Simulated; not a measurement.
# Re2Cu2, PBE with spin-orbit coupling: a self-consistent calculation at fixed positions

Program: an electronic-structure code (development build), plane waves with its own PAW datasets. The cell is a known structure type with other elements put in, at an estimated volume. It was generated, and needn't be a real material.

## Input

Lengths are in Å, energies in eV and positions fractional. Keys for the starting density, mixing and convergence are left out.

```yaml
crystal:
  lattice:
    - [6.067496, 0.0, 0.0]
    - [0.0, 3.033748, 0.0]
    - [0.0, 0.0, 3.033748]
  atoms:
    - { symbol: Re, position: [0.0, 0.0, 0.0], spin: 2, spin_axis: [0.0, 0.0, 1.0] }
    - { symbol: Re, position: [0.5, 0.0, 0.0], spin: -2, spin_axis: [0.0, 0.0, 1.0] }
    - { symbol: Cu, position: [0.25, 0.5, 0.5], spin: 1, spin_axis: [0.0, 0.0, 1.0] }
    - { symbol: Cu, position: [0.75, 0.5, 0.5], spin: -1, spin_axis: [0.0, 0.0, 1.0] }
kpoints:
  mp_grid: { grid: [3, 6, 6], shift: [0.0, 0.5, 0.5] }
magnetization:
  noncollinear: true
  spin_orbit: true
scf:
  occupations: { method: fermi_dirac, width: 0.091 }
hamiltonian:
  pseudopotentials: { kind: paw_fr }
  xc: pbe
basis:
  ecutwfc: 420
```

## Result

- Free energy: -35038.6592 eV per cell, -8759.6648 eV per atom (its zero depends on the PAW datasets)
- Energy extrapolated to zero smearing: -35038.6047 eV per cell
- Valence electrons: 68
- k-points at the start of the run: 18
- Spin: spinor wavefunctions, with every site's spin moment under 0.01 μB

Electrons near each atom are the smooth valence density's integral over a sphere (radii in Å: Re 1.40, Cu 1.40). The spheres may overlap, only waves up to 11 Å⁻¹ are summed, and the values aren't ionic charges.

| Atom | Electrons |
|---|---|
| Re 1 | 13.60 |
| Re 2 | 13.60 |
| Cu 3 | 19.01 |
| Cu 4 | 19.01 |

Long-wave Fourier components of the smooth valence density, as its integral over the cell times exp(-iG·r), in electrons:

| h k l | d, Å | Re | Im |
|---|---|---|---|
| 0 0 1 | 3.034 | -12.7 | 0.00 |
| 0 1 0 | 3.034 | -12.7 | 0.00 |
| 2 0 0 | 3.034 | -12.7 | 0.00 |
| 0 1 1 | 2.145 | 34.0 | 0.00 |
| 0 1 -1 | 2.145 | 34.0 | 0.00 |
| 2 0 1 | 2.145 | 34.0 | 0.00 |
| 2 0 -1 | 2.145 | 34.0 | 0.00 |
| 2 1 0 | 2.145 | 34.0 | 0.00 |
| 2 -1 0 | 2.145 | 34.0 | 0.00 |
| 2 1 1 | 1.752 | -13.3 | 0.00 |
| 2 1 -1 | 1.752 | -13.3 | 0.00 |
| 2 -1 1 | 1.752 | -13.3 | 0.00 |
| 2 -1 -1 | 1.752 | -13.3 | 0.00 |
| 0 0 2 | 1.517 | 22.2 | 0.00 |

This state isn't known to be the ground state.
